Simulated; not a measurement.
# F2Se2Ho2, PBE with spin-orbit coupling: a self-consistent calculation at fixed positions

Program: an electronic-structure code (development build), plane waves with its own PAW datasets. The cell is a known structure type with other elements put in, at an estimated volume. It was generated, and needn't be a real material.

## Input

Lengths are in Å, energies in eV and positions fractional. Keys for the starting density, mixing and convergence are left out.

```yaml
crystal:
  lattice:
    - [3.924494, 0.0, 0.0]
    - [0.0, 3.924494, 0.0]
    - [0.0, 0.0, 7.108455]
  atoms:
    - { symbol: F, position: [0.75, 0.25, 0.0] }
    - { symbol: F, position: [0.25, 0.75, 0.0] }
    - { symbol: Se, position: [0.25, 0.25, 0.6448] }
    - { symbol: Se, position: [0.75, 0.75, 0.3552] }
    - { symbol: Ho, position: [0.25, 0.25, 0.22861], spin: 4, spin_axis: [0.44721, 0.0, 0.89443] }
    - { symbol: Ho, position: [0.75, 0.75, 0.77139], spin: 4, spin_axis: [0.44721, 0.0, -0.89443] }
kpoints:
  mp_grid: { grid: [5, 5, 3], shift: [0.5, 0.5, 0.5] }
magnetization:
  noncollinear: true
  spin_orbit: true
scf:
  occupations: { method: fermi_dirac, width: 0.0134 }
hamiltonian:
  pseudopotentials: { kind: paw_fr }
  xc: pbe
basis:
  ecutwfc: 420
```

## Result

- Free energy: -35230.6819 eV per cell, -5871.7803 eV per atom (its zero depends on the PAW datasets)
- Energy extrapolated to zero smearing: -35230.6819 eV per cell
- Valence electrons: 88
- k-points at the start of the run: 22
- Spin: spinor wavefunctions
- Total spin moment of the cell: about (3.8, 0.0, 0.0) μB

Electrons near each atom are the smooth valence density's integral over a sphere (radii in Å: F 0.96, Se 1.40, Ho 1.40). The spheres may overlap, only waves up to 11 Å⁻¹ are summed, and the values aren't ionic charges. The spin moments are the program's own, under a smooth weight round each atom that overlaps its neighbours', so an atom can show some of a neighbour's spin and they needn't add up to the total.

| Atom | Electrons | Spin moment (x, y, z), μB |
|---|---|---|
| F 1 | 6.70 | 0.02, 0.00, 0.00 |
| F 2 | 6.70 | 0.02, 0.00, 0.00 |
| Se 3 | 15.14 | 0.04, 0.00, -0.01 |
| Se 4 | 15.14 | 0.04, 0.00, 0.01 |
| Ho 5 | 18.67 | 1.78, 0.00, 2.96 |
| Ho 6 | 18.67 | 1.78, 0.00, -2.96 |

Long-wave Fourier components of the smooth valence density, as the integral over the cell of the density times exp(-iG·r), in electrons:

| h k l | d, Å | Re | Im |
|---|---|---|---|
| 0 0 1 | 7.109 | 0.25 | 0.00 |
| 0 0 2 | 3.554 | -22.9 | 0.00 |
| 0 1 1 | 3.436 | -10.2 | 0.00 |
| 0 1 -1 | 3.436 | 10.2 | 0.00 |
| 1 0 1 | 3.436 | -10.2 | 0.00 |
| 1 0 -1 | 3.436 | 10.2 | 0.00 |
| 1 1 0 | 2.775 | -35.6 | 0.00 |
| 1 -1 0 | 2.775 | 35.6 | 0.00 |
| 0 1 2 | 2.634 | -25.7 | 0.00 |
| 0 1 -2 | 2.634 | 25.7 | 0.00 |
| 1 0 2 | 2.634 | -25.7 | 0.01 |
| 1 0 -2 | 2.634 | 25.7 | -0.01 |
| 1 1 1 | 2.585 | 18.9 | 0.00 |
| 1 1 -1 | 2.585 | 18.9 | 0.00 |

A later search on this cell and these settings reached a state 3.4 meV per atom lower, so the state above isn't the ground state. An open f shell has many self-consistent states, and a run often ends in a higher one.
